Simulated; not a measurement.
# NbCrF6, PBEsol: a self-consistent calculation at fixed positions

Program: an electronic-structure code (development build), plane waves with its own PAW datasets. The cell is a slab in vacuum. It was generated, and needn't be a real material.

## Input

Lengths are in Å, energies in eV and positions fractional. Keys for the starting density, mixing and convergence are left out.

```yaml
crystal:
  lattice:
    - [5.624806, 0.0, 0.0]
    - [2.779334, -5.097824, 0.0]
    - [0.0, 0.0, 20.56840664]
  atoms:
    - { symbol: Nb, position: [0.752934, 0.650887, 0.58674485] }
    - { symbol: Cr, position: [0.378815, 0.339923, 0.47557246] }
    - { symbol: F, position: [0.220617, 0.174509, 0.42135565] }
    - { symbol: F, position: [0.064479, 0.485394, 0.53566064] }
    - { symbol: F, position: [0.587824, 0.496361, 0.53467762] }
    - { symbol: F, position: [0.733022, 0.173859, 0.42018989] }
    - { symbol: F, position: [0.179884, 0.7475, 0.41325515] }
    - { symbol: F, position: [0.593493, 0.938602, 0.54301915] }
kpoints:
  mp_grid: { grid: [4, 4, 1], shift: [0.5, 0.5, 0.0] }
magnetization:
  spin_polarized: false
scf:
  occupations: { method: fermi_dirac, width: 0.0162 }
hamiltonian:
  pseudopotentials: { kind: paw }
  xc: pbesol
efield:
  axis: 3
  dipole_correction: true
  amplitude: -0.033
basis:
  ecutwfc: 420
```

## Result

- Free energy: -12638.5292 eV per cell, -1579.8162 eV per atom (its zero depends on the PAW datasets)
- Energy extrapolated to zero smearing: -12638.5196 eV per cell
- Valence electrons: 69
- k-points at the start of the run: 8
- Spin: not polarised

Electrons near each atom are the smooth valence density's integral over a sphere (radii in Å: Nb 1.40, Cr 1.40, F 0.96). The spheres may overlap, only waves up to 11 Å⁻¹ are summed, and the values aren't ionic charges.

| Atom | Electrons |
|---|---|
| Nb 1 | 12.29 |
| Cr 2 | 13.04 |
| F 3 | 6.52 |
| F 4 | 6.76 |
| F 5 | 6.72 |
| F 6 | 6.50 |
| F 7 | 6.44 |
| F 8 | 6.81 |

Long-wave Fourier components of the smooth valence density, as its integral over the cell times exp(-iG·r), in electrons:

| h k l | d, Å | Re | Im |
|---|---|---|---|
| 0 0 1 | 20.568 | -63.0 | -1.11 |
| 0 0 2 | 10.284 | 47.0 | 1.99 |
| 0 0 3 | 6.856 | -26.1 | -1.99 |
| 0 0 4 | 5.142 | 6.17 | 0.36 |
| 0 1 0 | 5.098 | -13.1 | -5.05 |
| 0 1 1 | 4.948 | 4.44 | -0.28 |
| 0 1 -1 | 4.948 | 20.8 | 11.8 |
| 1 0 0 | 4.939 | -9.85 | 0.45 |
| 1 1 0 | 4.912 | -10.9 | 8.24 |
| 1 0 1 | 4.802 | -0.28 | -1.38 |
| 1 0 -1 | 4.802 | 20.2 | 1.93 |
| 1 1 1 | 4.777 | 16.0 | -17.2 |
| 1 1 -1 | 4.777 | 4.49 | 0.28 |
| 0 1 2 | 4.567 | 2.80 | 2.84 |

This state isn't known to be the ground state.
